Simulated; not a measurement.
# CrOCl4, PBE +U: a self-consistent calculation at fixed positions

Program: an electronic-structure code (development build), plane waves with its own PAW datasets. The cell is a known structure type with other elements put in, then strained and with its atoms displaced. It was generated, and needn't be a real material.

## Input

Lengths are in Å, energies in eV and positions fractional. Keys for the starting density, mixing and convergence are left out.

```yaml
crystal:
  lattice:
    - [-0.041423, -0.053947, 3.929464]
    - [4.180446, -4.256347, 1.978024]
    - [4.195697, 4.230176, -2.06595]
  atoms:
    - { symbol: Cr, position: [0.996946, 0.997704, 0.994202] }
    - { symbol: O, position: [0.546507, 0.994786, 0.008273] }
    - { symbol: Cl, position: [0.338597, 0.8059, 0.323597] }
    - { symbol: Cl, position: [0.14243, 0.672241, 0.8018] }
    - { symbol: Cl, position: [0.826509, 0.194248, 0.678769] }
    - { symbol: Cl, position: [0.015677, 0.330177, 0.184164] }
kpoints:
  mp_grid: { grid: [5, 3, 3], shift: [0.0, 0.5, 0.0] }
magnetization:
  spin_polarized: true
scf:
  occupations: { method: fermi_dirac, width: 0.0904 }
hamiltonian:
  pseudopotentials: { kind: paw }
  xc: pbe
  hubbard:
    projectors: all-electron-ortho-atomic
    sites: [{ species: Cr, l: d, u_eff: 5.36 }]
basis:
  ecutwfc: 420
```

## Result

- Free energy: -8259.6988 eV per cell, -1376.6165 eV per atom (its zero depends on the PAW datasets)
- Energy extrapolated to zero smearing: -8259.6318 eV per cell
- Valence electrons: 48
- k-points at the start of the run: 23
- Spin: collinear
- Total spin moment of the cell: about 0.0 μB

Electrons near each atom are the smooth valence density's integral over a sphere (radii in Å: Cr 1.40, O 0.95, Cl 1.28). The spheres may overlap, only waves up to 11 Å⁻¹ are summed, and the values aren't ionic charges. The spin moments are the program's own, from other spheres that don't overlap.

| Atom | Electrons | Spin moment, μB |
|---|---|---|
| Cr 1 | 13.92 | 2.15 |
| O 2 | 5.45 | -0.82 |
| Cl 3 | 6.08 | -0.35 |
| Cl 4 | 6.09 | -0.34 |
| Cl 5 | 6.10 | -0.34 |
| Cl 6 | 6.07 | -0.37 |

Eigenvalues of the Hubbard occupation matrices (spin up; spin down):

- Cr 1 3d: 0.41 0.54 0.84 0.84 0.98; 0.08 0.10 0.10 0.24 0.29

Long-wave Fourier components of the smooth valence density, as its integral over the cell times exp(-iG·r), in electrons:

| h k l | d, Å | Re | Im |
|---|---|---|---|
| 0 1 0 | 5.961 | 16.2 | 0.41 |
| 0 0 1 | 5.922 | 16.8 | 0.37 |
| 0 1 -1 | 4.215 | 12.5 | -0.21 |
| 0 1 1 | 4.187 | 13.0 | 0.04 |
| 1 1 -1 | 3.598 | 11.6 | -2.73 |
| 1 0 -1 | 3.585 | 12.1 | -2.72 |
| 1 1 0 | 3.527 | 11.6 | -1.88 |
| 1 0 0 | 3.523 | 12.1 | -1.95 |
| 0 2 0 | 2.981 | 4.43 | 0.61 |
| 0 0 2 | 2.961 | 4.16 | -0.15 |
| 1 1 -2 | 2.761 | 3.76 | 0.38 |
| 1 0 -2 | 2.752 | -3.99 | 5.62 |
| 1 2 -1 | 2.742 | -4.43 | 6.19 |
| 1 -1 -1 | 2.725 | 3.87 | 1.47 |

A later search on this cell and these settings reached a state 1.7 meV per atom lower, so the state above isn't the ground state.
